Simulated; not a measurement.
# MoSb2, a composed functional: a self-consistent calculation at fixed positions

Program: an electronic-structure code (development build), plane waves with its own PAW datasets. The cell is a known structure type with other elements put in, at an estimated volume. It was generated, and needn't be a real material.

## Input

Lengths are in Å, energies in eV and positions fractional. Keys for the starting density, mixing and convergence are left out.

```yaml
crystal:
  lattice:
    - [0.0, 3.729965, 0.0]
    - [3.729965, 0.0, 0.0]
    - [1.864982, 1.864982, -5.010736]
  atoms:
    - { symbol: Mo, position: [0.0, 0.0, 0.0], spin: 2.0 }
    - { symbol: Sb, position: [0.333, 0.333, 0.334] }
    - { symbol: Sb, position: [0.667, 0.667, 0.666] }
kpoints:
  mp_grid: { grid: [5, 5, 4], shift: [0, 0, 0] }
magnetization:
  spin_polarized: true
scf:
  occupations: { method: fermi_dirac }
hamiltonian:
  pseudopotentials: { kind: paw }
  xc:
    exchange: pbe
    correlation: pbe
    exx: { coeff: 0.347, omega: 0.133 }
basis:
  ecutwfc: 420
```

## Result

- Free energy: -17937.8261 eV per cell, -5979.2754 eV per atom (its zero depends on the PAW datasets)
- Energy extrapolated to zero smearing: -17937.8108 eV per cell
- Valence electrons: 44
- k-points at the start of the run: 33
- Spin: collinear
- Total spin moment of the cell: about 2.3 μB

Electrons near each atom are the smooth valence density's integral over a sphere (radii in Å: Mo 1.40, Sb 1.40). The spheres may overlap, only waves up to 11 Å⁻¹ are summed, and the values aren't ionic charges. The spin moments are the program's own, from other spheres that don't overlap.

| Atom | Electrons | Spin moment, μB |
|---|---|---|
| Mo 1 | 12.28 | 2.56 |
| Sb 2 | 13.05 | -0.16 |
| Sb 3 | 13.05 | -0.16 |

Long-wave Fourier components of the smooth valence density, as its integral over the cell times exp(-iG·r), in electrons:

| h k l | d, Å | Re | Im |
|---|---|---|---|
| 0 0 1 | 5.011 | -1.02 | 0.00 |
| 0 1 1 | 3.496 | -1.04 | 0.00 |
| 1 0 1 | 3.496 | -1.04 | 0.00 |
| 0 1 0 | 3.496 | -1.04 | 0.00 |
| 1 0 0 | 3.496 | -1.04 | 0.00 |
| 1 1 1 | 2.638 | 22.3 | 0.00 |
| 1 -1 0 | 2.638 | 22.3 | 0.00 |
| 0 0 2 | 2.505 | -1.22 | 0.00 |
| 0 1 2 | 2.488 | 21.0 | 0.00 |
| 0 1 -1 | 2.488 | 21.0 | 0.00 |
| 1 0 2 | 2.488 | 21.0 | 0.00 |
| 1 0 -1 | 2.488 | 21.0 | 0.00 |
| 1 1 0 | 2.334 | -1.45 | 0.00 |
| 1 1 2 | 2.334 | -1.45 | 0.00 |

This state isn't known to be the ground state.
